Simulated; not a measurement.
# Cd8Eu4, r2SCAN: a self-consistent calculation at fixed positions

Program: an electronic-structure code (development build), plane waves with its own PAW datasets. The cell is a known structure type with other elements put in, at an estimated volume. It was generated, and needn't be a real material.

## Input

Lengths are in Å, energies in eV and positions fractional. Keys for the starting density, mixing and convergence are left out.

```yaml
crystal:
  lattice:
    - [3.159728, 5.472806, 0.0]
    - [-3.159728, 5.472806, 0.0]
    - [0.0, 0.0, 10.245405]
  atoms:
    - { symbol: Cd, position: [0.0, 0.0, 0.0] }
    - { symbol: Cd, position: [0.0, 0.0, 0.5] }
    - { symbol: Cd, position: [0.833, 0.833, 0.25] }
    - { symbol: Cd, position: [0.167, 0.666, 0.75] }
    - { symbol: Cd, position: [0.334, 0.833, 0.25] }
    - { symbol: Cd, position: [0.167, 0.167, 0.75] }
    - { symbol: Cd, position: [0.833, 0.334, 0.25] }
    - { symbol: Cd, position: [0.666, 0.167, 0.75] }
    - { symbol: Eu, position: [0.3333, 0.3334, 0.063] }
    - { symbol: Eu, position: [0.6666, 0.6667, 0.563] }
    - { symbol: Eu, position: [0.3333, 0.3334, 0.437] }
    - { symbol: Eu, position: [0.6667, 0.6667, 0.937] }
kpoints:
  mp_grid: { grid: [4, 4, 2], shift: [0.0, 0.0, 0.5] }
magnetization:
  spin_polarized: false
scf:
  occupations: { method: fermi_dirac }
  lower_state_search: standard
hamiltonian:
  pseudopotentials: { kind: paw }
  xc: r2scan
basis:
  ecutwfc: 500
```

## Result

- Free energy: -101239.5358 eV per cell, -8436.6280 eV per atom (its zero depends on the PAW datasets)
- Energy extrapolated to zero smearing: -101239.1668 eV per cell
- Valence electrons: 228
- k-points at the start of the run: 10
- Spin: not polarised

Electrons near each atom are the smooth valence density's integral over a sphere (radii in Å: Cd 1.40, Eu 1.40). The spheres may overlap, only waves up to 11 Å⁻¹ are summed, and the values aren't ionic charges.

| Atom | Electrons |
|---|---|
| Cd 1 | 18.68 |
| Cd 2 | 18.68 |
| Cd 3 | 18.69 |
| Cd 4 | 18.69 |
| Cd 5 | 18.69 |
| Cd 6 | 18.69 |
| Cd 7 | 18.69 |
| Cd 8 | 18.69 |
| Eu 9 | 14.63 |
| Eu 10 | 14.63 |
| Eu 11 | 14.63 |
| Eu 12 | 14.63 |

Long-wave Fourier components of the smooth valence density, as the integral over the cell of the density times exp(-iG·r), in electrons:

| h k l | d, Å | Re | Im |
|---|---|---|---|
| 0 1 0 | 5.473 | 24.8 | 0.01 |
| 1 0 0 | 5.473 | 24.8 | 0.00 |
| 1 1 0 | 5.473 | 24.8 | 0.00 |
| 0 0 2 | 5.123 | -31.2 | 0.00 |
| 0 1 1 | 4.827 | 12.0 | 0.01 |
| 0 1 -1 | 4.827 | -12.0 | -0.01 |
| 1 0 1 | 4.827 | 12.0 | 0.00 |
| 1 0 -1 | 4.827 | -12.0 | 0.01 |
| 1 1 1 | 4.827 | -12.0 | 0.00 |
| 1 1 -1 | 4.827 | 12.0 | 0.01 |
| 0 1 2 | 3.740 | -0.27 | 0.01 |
| 0 1 -2 | 3.740 | -0.27 | 0.01 |
| 1 0 2 | 3.740 | -0.28 | 0.00 |
| 1 0 -2 | 3.740 | -0.26 | -0.01 |

This state isn't known to be the ground state. Spin polarisation was switched off, and a magnetic state may lie much lower.
